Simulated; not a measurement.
# LiTi6S8, r2SCAN: a self-consistent calculation at fixed positions

Program: an electronic-structure code (development build), plane waves with its own PAW datasets. The cell is a known structure type with other elements put in, at an estimated volume. It was generated, and needn't be a real material.

## Input

Lengths are in Å, energies in eV and positions fractional. Keys for the starting density, mixing and convergence are left out.

```yaml
crystal:
  lattice:
    - [6.460427, 0.0, 0.0]
    - [0.162131, 6.458394, 0.0]
    - [0.162131, 0.158105, 6.456459]
  atoms:
    - { symbol: Li, position: [0.0, 0.0, 0.0] }
    - { symbol: Ti, position: [0.23479, 0.56589, 0.41741] }
    - { symbol: Ti, position: [0.41741, 0.23479, 0.56589] }
    - { symbol: Ti, position: [0.56589, 0.41741, 0.23479] }
    - { symbol: Ti, position: [0.76521, 0.43411, 0.58259] }
    - { symbol: Ti, position: [0.58259, 0.76521, 0.43411] }
    - { symbol: Ti, position: [0.43411, 0.58259, 0.76521] }
    - { symbol: S, position: [0.1233, 0.3907, 0.7365] }
    - { symbol: S, position: [0.7365, 0.1233, 0.3907] }
    - { symbol: S, position: [0.3907, 0.7365, 0.1233] }
    - { symbol: S, position: [0.8767, 0.6093, 0.2635] }
    - { symbol: S, position: [0.2635, 0.8767, 0.6093] }
    - { symbol: S, position: [0.6093, 0.2635, 0.8767] }
    - { symbol: S, position: [0.2512, 0.2512, 0.2512] }
    - { symbol: S, position: [0.7488, 0.7488, 0.7488] }
kpoints:
  mp_grid: { grid: [3, 3, 3], shift: [0.0, 0.0, 0.0] }
magnetization:
  spin_polarized: false
scf:
  occupations: { method: fermi_dirac, width: 0.0844 }
  lower_state_search: "off"
hamiltonian:
  pseudopotentials: { kind: paw }
  xc: r2scan
basis:
  ecutwfc: 500
```

## Result

- Free energy: -22495.7297 eV per cell, -1499.7153 eV per atom (its zero depends on the PAW datasets)
- Energy extrapolated to zero smearing: -22495.6116 eV per cell
- Valence electrons: 123
- k-points at the start of the run: 6
- Spin: not polarised

Electrons near each atom are the smooth valence density's integral over a sphere (radii in Å: Li 1.40, Ti 1.40, S 1.32). The spheres may overlap, only waves up to 11 Å⁻¹ are summed, and the values aren't ionic charges.

| Atom | Electrons |
|---|---|
| Li 1 | 2.22 |
| Ti 2 | 11.45 |
| Ti 3 | 11.45 |
| Ti 4 | 11.45 |
| Ti 5 | 11.45 |
| Ti 6 | 11.45 |
| Ti 7 | 11.45 |
| S 8 | 5.53 |
| S 9 | 5.53 |
| S 10 | 5.53 |
| S 11 | 5.53 |
| S 12 | 5.53 |
| S 13 | 5.53 |
| S 14 | 5.56 |
| S 15 | 5.56 |

Long-wave Fourier components of the smooth valence density, as its integral over the cell times exp(-iG·r), in electrons:

| h k l | d, Å | Re | Im |
|---|---|---|---|
| 0 0 1 | 6.457 | -34.7 | 0.00 |
| 1 0 0 | 6.457 | -34.7 | 0.00 |
| 0 1 0 | 6.457 | -34.7 | 0.00 |
| 1 0 1 | 4.622 | 10.3 | 0.00 |
| 0 1 1 | 4.622 | 10.3 | 0.00 |
| 1 1 0 | 4.622 | 10.3 | 0.00 |
| 0 1 -1 | 4.511 | 8.41 | 0.00 |
| 1 0 -1 | 4.511 | 8.41 | 0.00 |
| 1 -1 0 | 4.511 | 8.41 | 0.00 |
| 1 1 1 | 3.822 | 12.0 | 0.00 |
| 1 1 -1 | 3.698 | 4.64 | 0.00 |
| 1 -1 1 | 3.698 | 4.64 | 0.00 |
| 1 -1 -1 | 3.698 | 4.64 | 0.00 |
| 0 0 2 | 3.228 | -5.39 | 0.00 |

This state isn't known to be the ground state.
